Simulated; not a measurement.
# SnI3Rb, a composed functional: a self-consistent calculation at fixed positions

Program: an electronic-structure code (development build), plane waves with its own PAW datasets. The cell is a known structure type with other elements put in, at an estimated volume. It was generated, and needn't be a real material.

## Input

Lengths are in Å, energies in eV and positions fractional. Keys for the starting density, mixing and convergence are left out.

```yaml
crystal:
  lattice:
    - [6.642394, 0.0, 0.0]
    - [0.0, 6.642394, 0.0]
    - [0.0, 0.0, 6.642394]
  atoms:
    - { symbol: Sn, position: [0.5, 0.5, 0.5] }
    - { symbol: I, position: [0.0, 0.5, 0.5] }
    - { symbol: I, position: [0.5, 0.0, 0.5] }
    - { symbol: I, position: [0.5, 0.5, 0.0] }
    - { symbol: Rb, position: [0.0, 0.0, 0.0] }
kpoints:
  mp_grid: { grid: [3, 3, 3], shift: [0.5, 0.5, 0.5] }
magnetization:
  spin_polarized: false
scf:
  occupations: { method: fermi_dirac }
  lower_state_search: "off"
hamiltonian:
  pseudopotentials: { kind: paw }
  xc: { exchange: { slater: 0.89, rpbe: 0.11 }, correlation: pbe }
basis:
  ecutwfc: 420
```

## Result

- Free energy: -30952.5902 eV per cell, -6190.5180 eV per atom (its zero depends on the PAW datasets)
- Energy extrapolated to zero smearing: -30952.5888 eV per cell
- Valence electrons: 74
- k-points at the start of the run: 4
- Spin: not polarised

Electrons near each atom are the smooth valence density's integral over a sphere (radii in Å: Sn 1.40, I 1.40, Rb 1.40). The spheres may overlap, only waves up to 11 Å⁻¹ are summed, and the values aren't ionic charges.

| Atom | Electrons |
|---|---|
| Sn 1 | 11.86 |
| I 2 | 15.02 |
| I 3 | 15.02 |
| I 4 | 15.02 |
| Rb 5 | 7.40 |

Long-wave Fourier components of the smooth valence density, as the integral over the cell of the density times exp(-iG·r), in electrons:

| h k l | d, Å | Re | Im |
|---|---|---|---|
| 0 0 1 | 6.642 | -20.0 | 0.00 |
| 0 1 0 | 6.642 | -20.0 | 0.00 |
| 1 0 0 | 6.642 | -20.0 | 0.00 |
| 0 1 1 | 4.697 | 3.21 | 0.00 |
| 0 1 -1 | 4.697 | 3.21 | 0.00 |
| 1 0 1 | 4.697 | 3.21 | 0.00 |
| 1 0 -1 | 4.697 | 3.21 | 0.00 |
| 1 1 0 | 4.697 | 3.21 | 0.00 |
| 1 -1 0 | 4.697 | 3.21 | 0.00 |
| 1 1 1 | 3.835 | 32.1 | 0.00 |
| 1 1 -1 | 3.835 | 32.1 | 0.00 |
| 1 -1 1 | 3.835 | 32.1 | 0.00 |
| 1 -1 -1 | 3.835 | 32.1 | 0.00 |
| 0 0 2 | 3.321 | 46.3 | 0.00 |

This state isn't known to be the ground state.
